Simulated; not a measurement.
# O6H6PtNa2, a composed functional: a self-consistent calculation at fixed positions

Program: an electronic-structure code (development build), plane waves with its own PAW datasets. The cell is a crystal's, with a point defect. It was generated, and needn't be a real material.

## Input

Lengths are in Å, energies in eV and positions fractional. Keys for the starting density, mixing and convergence are left out.

```yaml
crystal:
  lattice:
    - [2.944579, 4.906557, 0.055071]
    - [-3.110652, 5.00244, 0.143619]
    - [-0.072208, 0.093545, 4.629759]
  atoms:
    - { symbol: O, position: [0.290886, 0.729955, 0.254045] }
    - { symbol: O, position: [0.980792, 0.296063, 0.253486] }
    - { symbol: O, position: [0.733189, 0.979224, 0.257929] }
    - { symbol: O, position: [0.713703, 0.266427, 0.745051] }
    - { symbol: H, position: [0.026851, 0.703844, 0.746602] }
    - { symbol: O, position: [0.279479, 0.014787, 0.750953] }
    - { symbol: Pt, position: [0.998896, 0.999607, 0.994783] }
    - { symbol: Na, position: [0.332139, 0.341026, 0.996231] }
    - { symbol: Na, position: [0.667266, 0.669111, 0.002698] }
    - { symbol: H, position: [0.345997, 0.802288, 0.403987] }
    - { symbol: H, position: [0.849406, 0.34697, 0.401332] }
    - { symbol: O, position: [0.807627, 0.845064, 0.411002] }
    - { symbol: H, position: [0.651844, 0.196444, 0.598132] }
    - { symbol: H, position: [0.151154, 0.655056, 0.597597] }
    - { symbol: H, position: [0.183843, 0.154681, 0.60584] }
kpoints:
  mp_grid: { grid: [4, 4, 4], shift: [0.5, 0.0, 0.0] }
magnetization:
  spin_polarized: false
scf:
  occupations: { method: fermi_dirac }
  lower_state_search: "off"
hamiltonian:
  pseudopotentials: { kind: paw }
  xc:
    exchange: { pbe: { weight: 1.0, kappa: 1.125, mu: 0.1052 } }
    correlation: lyp
basis:
  ecutwfc: 420
```

## Result

- Free energy: -18706.7776 eV per cell, -1247.1185 eV per atom (its zero depends on the PAW datasets)
- Energy extrapolated to zero smearing: -18706.7018 eV per cell
- Valence electrons: 78
- k-points at the start of the run: 32
- Spin: not polarised

Electrons near each atom are the smooth valence density's integral over a sphere (radii in Å: O 0.95, H 0.66, Pt 1.40, Na 1.40). The spheres may overlap, only waves up to 11 Å⁻¹ are summed, and the values aren't ionic charges.

| Atom | Electrons |
|---|---|
| O 1 | 5.83 |
| O 2 | 5.81 |
| O 3 | 7.11 |
| O 4 | 5.85 |
| H 5 | 0.69 |
| O 6 | 5.85 |
| Pt 7 | 17.43 |
| Na 8 | 8.36 |
| Na 9 | 8.37 |
| H 10 | 1.07 |
| H 11 | 1.09 |
| O 12 | 7.03 |
| H 13 | 1.08 |
| H 14 | 0.62 |
| H 15 | 1.01 |

Long-wave Fourier components of the smooth valence density, as its integral over the cell times exp(-iG·r), in electrons:

| h k l | d, Å | Re | Im |
|---|---|---|---|
| 0 1 0 | 5.237 | 17.5 | -0.14 |
| 1 0 0 | 5.091 | 11.4 | 4.62 |
| 1 1 0 | 4.950 | 12.0 | -0.62 |
| 0 0 1 | 4.625 | 21.5 | -5.98 |
| 0 1 1 | 3.549 | 10.6 | -1.83 |
| 1 1 1 | 3.448 | 9.65 | -0.55 |
| 1 0 -1 | 3.431 | -0.28 | 1.41 |
| 1 0 1 | 3.416 | 6.72 | -8.08 |
| 0 1 -1 | 3.390 | -5.29 | -3.56 |
| 1 1 -1 | 3.315 | 3.26 | -4.64 |
| 1 -1 0 | 3.025 | 15.8 | 4.87 |
| 1 2 0 | 2.936 | 11.2 | 0.77 |
| 2 1 0 | 2.859 | 7.73 | -4.12 |
| 0 2 0 | 2.619 | -3.24 | 5.46 |

This state isn't known to be the ground state.
